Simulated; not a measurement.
# Zr2I6, a composed functional: a self-consistent calculation at fixed positions

Program: an electronic-structure code (development build), plane waves with its own PAW datasets. The cell matches entry 5910008 of the Crystallography Open Database, at 1.014 times its volume per atom.

## Input

Lengths are in Å, energies in eV and positions fractional. Keys for the starting density, mixing and convergence are left out.

```yaml
crystal:
  lattice:
    - [3.641745, 6.307682, 0.0]
    - [-3.641745, 6.307682, 0.0]
    - [0.0, 0.0, 6.670671]
  atoms:
    - { symbol: Zr, position: [0.0, 0.0, 0.0] }
    - { symbol: Zr, position: [0.0, 0.0, 0.5] }
    - { symbol: I, position: [0.325, 0.675, 0.25] }
    - { symbol: I, position: [0.325, 0.0, 0.75] }
    - { symbol: I, position: [0.0, 0.325, 0.25] }
    - { symbol: I, position: [0.675, 0.325, 0.75] }
    - { symbol: I, position: [0.675, 0.0, 0.25] }
    - { symbol: I, position: [0.0, 0.675, 0.75] }
kpoints:
  mp_grid: { grid: [3, 3, 3], shift: [0.0, 0.0, 0.5] }
magnetization:
  spin_polarized: false
scf:
  occupations: { method: fermi_dirac }
  lower_state_search: "off"
hamiltonian:
  pseudopotentials: { kind: paw }
  xc: { exchange: pbe, correlation: none }
basis:
  ecutwfc: 420
```

## Result

- Free energy: -52873.5052 eV per cell, -6609.1881 eV per atom (its zero depends on the PAW datasets)
- Energy extrapolated to zero smearing: -52873.4075 eV per cell
- Valence electrons: 126
- k-points at the start of the run: 6
- Spin: not polarised

Electrons near each atom are the smooth valence density's integral over a sphere (radii in Å: Zr 1.40, I 1.40). The spheres may overlap, only waves up to 11 Å⁻¹ are summed, and the values aren't ionic charges.

| Atom | Electrons |
|---|---|
| Zr 1 | 9.97 |
| Zr 2 | 9.97 |
| I 3 | 15.14 |
| I 4 | 15.14 |
| I 5 | 15.14 |
| I 6 | 15.14 |
| I 7 | 15.14 |
| I 8 | 15.14 |

Long-wave Fourier components of the smooth valence density, as its integral over the cell times exp(-iG·r), in electrons:

| h k l | d, Å | Re | Im |
|---|---|---|---|
| 0 1 0 | 6.308 | 22.4 | 0.00 |
| 1 0 0 | 6.308 | 22.4 | 0.00 |
| 1 1 0 | 6.308 | 22.4 | 0.00 |
| 1 -1 0 | 3.642 | -20.7 | 0.00 |
| 1 2 0 | 3.642 | -20.7 | 0.00 |
| 2 1 0 | 3.642 | -20.7 | 0.00 |
| 0 0 2 | 3.335 | -53.2 | 0.00 |
| 1 -1 1 | 3.196 | 55.2 | 0.00 |
| 1 -1 -1 | 3.196 | -55.2 | 0.00 |
| 1 2 1 | 3.196 | 55.2 | 0.00 |
| 1 2 -1 | 3.196 | -55.2 | 0.00 |
| 2 1 1 | 3.196 | -55.2 | 0.00 |
| 2 1 -1 | 3.196 | 55.2 | 0.00 |
| 0 2 0 | 3.154 | 8.53 | 0.00 |

This state isn't known to be the ground state.
